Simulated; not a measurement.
# SrRe2Sn2, a composed functional: a self-consistent calculation at fixed positions

Program: an electronic-structure code (development build), plane waves with its own PAW datasets. The cell is a known structure type with other elements put in, then strained and with its atoms displaced. It was generated, and needn't be a real material.

## Input

Lengths are in Å, energies in eV and positions fractional. Keys for the starting density, mixing and convergence are left out.

```yaml
crystal:
  lattice:
    - [0.035305, 4.719451, -0.015472]
    - [4.685543, 0.035305, -0.008801]
    - [2.370807, 2.395632, -5.561871]
  atoms:
    - { symbol: Sr, position: [0.990693, 0.025551, 0.999652] }
    - { symbol: Re, position: [0.746941, 0.259127, 0.503668] }
    - { symbol: Re, position: [0.249277, 0.720923, 0.502994] }
    - { symbol: Sn, position: [0.37022, 0.372934, 0.263323] }
    - { symbol: Sn, position: [0.622836, 0.638259, 0.757911] }
kpoints:
  mp_grid: { grid: [3, 3, 2], shift: [0, 0, 0] }
magnetization:
  spin_polarized: false
scf:
  occupations: { method: fermi_dirac, width: 0.018 }
hamiltonian:
  pseudopotentials: { kind: paw }
  xc: { preset: r2scan0, exx: 0.272 }
basis:
  ecutwfc: 500
```

## Result

The hybrid ran on the mesh above. Its free energy and density were then corrected to a 4×4×3 mesh, by adding the change that an r2SCAN run showed between the two meshes.

- Free energy: -37381.6947 eV per cell, -7476.3389 eV per atom (its zero depends on the PAW datasets)
- Valence electrons: 68
- k-points at the start of the run: 10
- Spin: not polarised

Electrons near each atom are the smooth valence density's integral over a sphere (radii in Å: Sr 1.40, Re 1.40, Sn 1.40). The spheres may overlap, only waves up to 11 Å⁻¹ are summed, and the values aren't ionic charges.

| Atom | Electrons |
|---|---|
| Sr 1 | 7.97 |
| Re 2 | 13.42 |
| Re 3 | 13.43 |
| Sn 4 | 12.58 |
| Sn 5 | 12.51 |

Long-wave Fourier components of the smooth valence density, as its integral over the cell times exp(-iG·r), in electrons:

| h k l | d, Å | Re | Im |
|---|---|---|---|
| 0 0 1 | 5.550 | -17.8 | 0.57 |
| 1 0 1 | 4.353 | -8.14 | 1.06 |
| 1 0 0 | 4.333 | -8.43 | 0.06 |
| 0 1 1 | 4.322 | -6.10 | 0.63 |
| 0 1 0 | 4.311 | -10.4 | -0.72 |
| 1 1 1 | 3.350 | 4.79 | -2.95 |
| 1 -1 0 | 3.300 | 4.72 | 3.05 |
| 1 0 2 | 2.921 | 15.9 | -1.00 |
| 0 1 2 | 2.909 | 13.3 | -2.59 |
| 1 0 -1 | 2.902 | 16.0 | 1.27 |
| 0 1 -1 | 2.898 | 18.1 | -0.19 |
| 1 1 2 | 2.877 | 20.1 | 0.04 |
| 1 1 0 | 2.859 | 18.8 | 0.74 |
| 1 -1 1 | 2.839 | 18.5 | -0.17 |

This state isn't known to be the ground state.
